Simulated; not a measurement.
# TbB2Co2Ru, r2SCAN: a self-consistent calculation at fixed positions

Program: an electronic-structure code (development build), plane waves with its own PAW datasets. The cell is a crystal's, with a point defect. It was generated, and needn't be a real material.

## Input

Lengths are in Å, energies in eV and positions fractional. Keys for the starting density, mixing and convergence are left out.

```yaml
crystal:
  lattice:
    - [4.996526, -0.000123, -0.024166]
    - [-2.49837, 4.332414, 0.010622]
    - [-0.014409, -0.001006, 2.986575]
  atoms:
    - { symbol: Tb, position: [0.981731, 0.994252, 0.01002] }
    - { symbol: B, position: [0.32254, 0.678728, 0.004007] }
    - { symbol: B, position: [0.700847, 0.334446, 0.956169] }
    - { symbol: Co, position: [0.474412, 0.971715, 0.418141] }
    - { symbol: Co, position: [0.528512, 0.503517, 0.482597] }
    - { symbol: Ru, position: [0.976759, 0.516992, 0.458366] }
kpoints:
  mp_grid: { grid: [4, 4, 6], shift: [0.0, 0.0, 0.0] }
magnetization:
  spin_polarized: false
scf:
  occupations: { method: fermi_dirac, width: 0.1191 }
  lower_state_search: standard
hamiltonian:
  pseudopotentials: { kind: paw }
  xc: r2scan
basis:
  ecutwfc: 500
```

## Result

- Free energy: -26418.2440 eV per cell, -4403.0407 eV per atom (its zero depends on the PAW datasets)
- Energy extrapolated to zero smearing: -26418.1396 eV per cell
- Valence electrons: 75
- k-points at the start of the run: 52
- Spin: not polarised

Electrons near each atom are the smooth valence density's integral over a sphere (radii in Å: Tb 1.40, B 1.15, Co 1.39, Ru 1.40). The spheres may overlap, only waves up to 11 Å⁻¹ are summed, and the values aren't ionic charges.

| Atom | Electrons |
|---|---|
| Tb 1 | 17.15 |
| B 2 | 3.44 |
| B 3 | 3.58 |
| Co 4 | 17.69 |
| Co 5 | 17.51 |
| Ru 6 | 16.36 |

Long-wave Fourier components of the smooth valence density, as its integral over the cell times exp(-iG·r), in electrons:

| h k l | d, Å | Re | Im |
|---|---|---|---|
| 0 1 0 | 4.332 | 0.03 | 4.86 |
| 1 -1 0 | 4.328 | -0.36 | -3.92 |
| 1 0 0 | 4.328 | -3.57 | 3.88 |
| 0 0 1 | 2.986 | -18.6 | -10.5 |
| 1 -2 0 | 2.501 | -3.29 | 7.01 |
| 1 1 0 | 2.500 | 4.05 | -5.23 |
| 2 -1 0 | 2.498 | 4.63 | 3.96 |
| 1 0 -1 | 2.468 | 22.7 | -4.42 |
| 1 -1 -1 | 2.467 | 14.9 | -1.27 |
| 0 1 -1 | 2.460 | 16.3 | 0.58 |
| 0 1 1 | 2.458 | 19.4 | -5.35 |
| 1 -1 1 | 2.449 | 14.1 | 9.84 |
| 1 0 1 | 2.448 | 21.4 | 3.60 |
| 0 2 0 | 2.166 | 33.8 | 2.56 |

This state isn't known to be the ground state.
